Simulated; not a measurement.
# Cu2SeLu, r2SCAN: a self-consistent calculation at fixed positions

Program: an electronic-structure code (development build), plane waves with its own PAW datasets. The cell is a known structure type with other elements put in, then strained and with its atoms displaced. It was generated, and needn't be a real material.

## Input

Lengths are in Å, energies in eV and positions fractional. Keys for the starting density, mixing and convergence are left out.

```yaml
crystal:
  lattice:
    - [-0.018978, 3.240048, 3.195564]
    - [3.24779, -0.029889, 3.206475]
    - [3.202648, 3.205818, 0.015252]
  atoms:
    - { symbol: Cu, position: [0.247727, 0.251715, 0.266212] }
    - { symbol: Cu, position: [0.749662, 0.732452, 0.767849] }
    - { symbol: Se, position: [0.959128, 0.007432, 0.011172] }
    - { symbol: Lu, position: [0.491293, 0.496927, 0.492855] }
kpoints:
  mp_grid: { grid: [5, 5, 5], shift: [0.5, 0.5, 0.0] }
magnetization:
  spin_polarized: false
scf:
  occupations: { method: fermi_dirac, width: 0.0374 }
  lower_state_search: "off"
hamiltonian:
  pseudopotentials: { kind: paw }
  xc: r2scan
basis:
  ecutwfc: 500
```

## Result

- Free energy: -33484.4942 eV per cell, -8371.1236 eV per atom (its zero depends on the PAW datasets)
- Energy extrapolated to zero smearing: -33484.4933 eV per cell
- Valence electrons: 79
- k-points at the start of the run: 63
- Spin: not polarised

Electrons near each atom are the smooth valence density's integral over a sphere (radii in Å: Cu 1.40, Se 1.40, Lu 1.40). The spheres may overlap, only waves up to 11 Å⁻¹ are summed, and the values aren't ionic charges.

| Atom | Electrons |
|---|---|
| Cu 1 | 18.58 |
| Cu 2 | 18.58 |
| Se 3 | 14.98 |
| Lu 4 | 22.97 |

Long-wave Fourier components of the smooth valence density, as its integral over the cell times exp(-iG·r), in electrons:

| h k l | d, Å | Re | Im |
|---|---|---|---|
| 0 1 0 | 3.753 | -8.89 | -1.04 |
| 1 0 0 | 3.736 | -7.12 | 2.06 |
| 1 1 1 | 3.708 | -5.32 | -0.65 |
| 0 0 1 | 3.684 | -6.73 | -1.74 |
| 1 0 1 | 3.237 | -1.03 | 6.86 |
| 0 1 1 | 3.234 | -0.93 | 1.58 |
| 1 1 0 | 3.193 | -1.18 | 1.91 |
| 1 -1 0 | 2.311 | 48.0 | 2.11 |
| 1 2 1 | 2.282 | 47.7 | 2.78 |
| 2 1 1 | 2.275 | 47.0 | 4.80 |
| 0 1 -1 | 2.272 | 47.5 | 3.75 |
| 1 1 2 | 2.266 | 47.2 | -0.98 |
| 1 0 -1 | 2.263 | 47.1 | 5.82 |
| 0 2 1 | 1.963 | -2.16 | -2.28 |

This state isn't known to be the ground state.
